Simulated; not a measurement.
# Bi2Se2Te, PBEsol with spin-orbit coupling: a self-consistent calculation at fixed positions

Program: an electronic-structure code (development build), plane waves with its own PAW datasets. The cell matches entry 9004849 of the Crystallography Open Database, at 1.017 times its volume per atom.

## Input

Lengths are in Å, energies in eV and positions fractional. Keys for the starting density, mixing and convergence are left out.

```yaml
crystal:
  lattice:
    - [4.206454, 0.0, 0.0]
    - [-2.103227, 3.642902, 0.0]
    - [-2.103227, 1.214301, 9.766786]
  atoms:
    - { symbol: Bi, position: [0.39806, 0.60194, 0.19418] }
    - { symbol: Bi, position: [0.60194, 0.39806, 0.80582] }
    - { symbol: Se, position: [0.2116, 0.7884, 0.6348] }
    - { symbol: Se, position: [0.7884, 0.2116, 0.3652] }
    - { symbol: Te, position: [0.0, 0.0, 0.0] }
kpoints:
  mp_grid: { grid: [5, 5, 2], shift: [0.5, 0.5, 0.5] }
magnetization:
  noncollinear: true
  spin_orbit: true
scf:
  occupations: { method: gaussian, width: 0.1039 }
hamiltonian:
  pseudopotentials: { kind: paw_fr }
  xc: pbesol
basis:
  ecutwfc: 420
```

## Result

- Free energy: -42319.4700 eV per cell, -8463.8940 eV per atom (its zero depends on the PAW datasets)
- Energy extrapolated to zero smearing: -42319.4699 eV per cell
- Valence electrons: 78
- k-points at the start of the run: 15
- Spin: spinor wavefunctions, with every site's spin moment under 0.01 μB

Electrons near each atom are the smooth valence density's integral over a sphere (radii in Å: Bi 1.40, Se 1.40, Te 1.40). The spheres may overlap, only waves up to 11 Å⁻¹ are summed, and the values aren't ionic charges.

| Atom | Electrons |
|---|---|
| Bi 1 | 12.74 |
| Bi 2 | 12.74 |
| Se 3 | 14.78 |
| Se 4 | 14.78 |
| Te 5 | 14.22 |

Long-wave Fourier components of the smooth valence density, as its integral over the cell times exp(-iG·r), in electrons:

| h k l | d, Å | Re | Im |
|---|---|---|---|
| 0 0 1 | 9.767 | 4.26 | 0.00 |
| 0 0 2 | 4.883 | -7.90 | 0.00 |
| 0 1 0 | 3.615 | 1.62 | 0.00 |
| 1 0 0 | 3.615 | 1.62 | 0.00 |
| 1 -1 -1 | 3.615 | 1.62 | 0.00 |
| 1 -1 0 | 3.535 | -5.26 | 0.00 |
| 0 1 1 | 3.535 | -5.26 | 0.00 |
| 1 0 -1 | 3.535 | -5.26 | 0.00 |
| 0 1 -1 | 3.262 | 8.79 | 0.00 |
| 1 0 1 | 3.262 | 8.79 | 0.00 |
| 1 -1 -2 | 3.262 | 8.79 | 0.00 |
| 0 0 3 | 3.256 | 14.1 | 0.00 |
| 0 1 2 | 3.094 | 46.5 | 0.00 |
| 1 0 -2 | 3.094 | 46.5 | 0.00 |

This state isn't known to be the ground state.
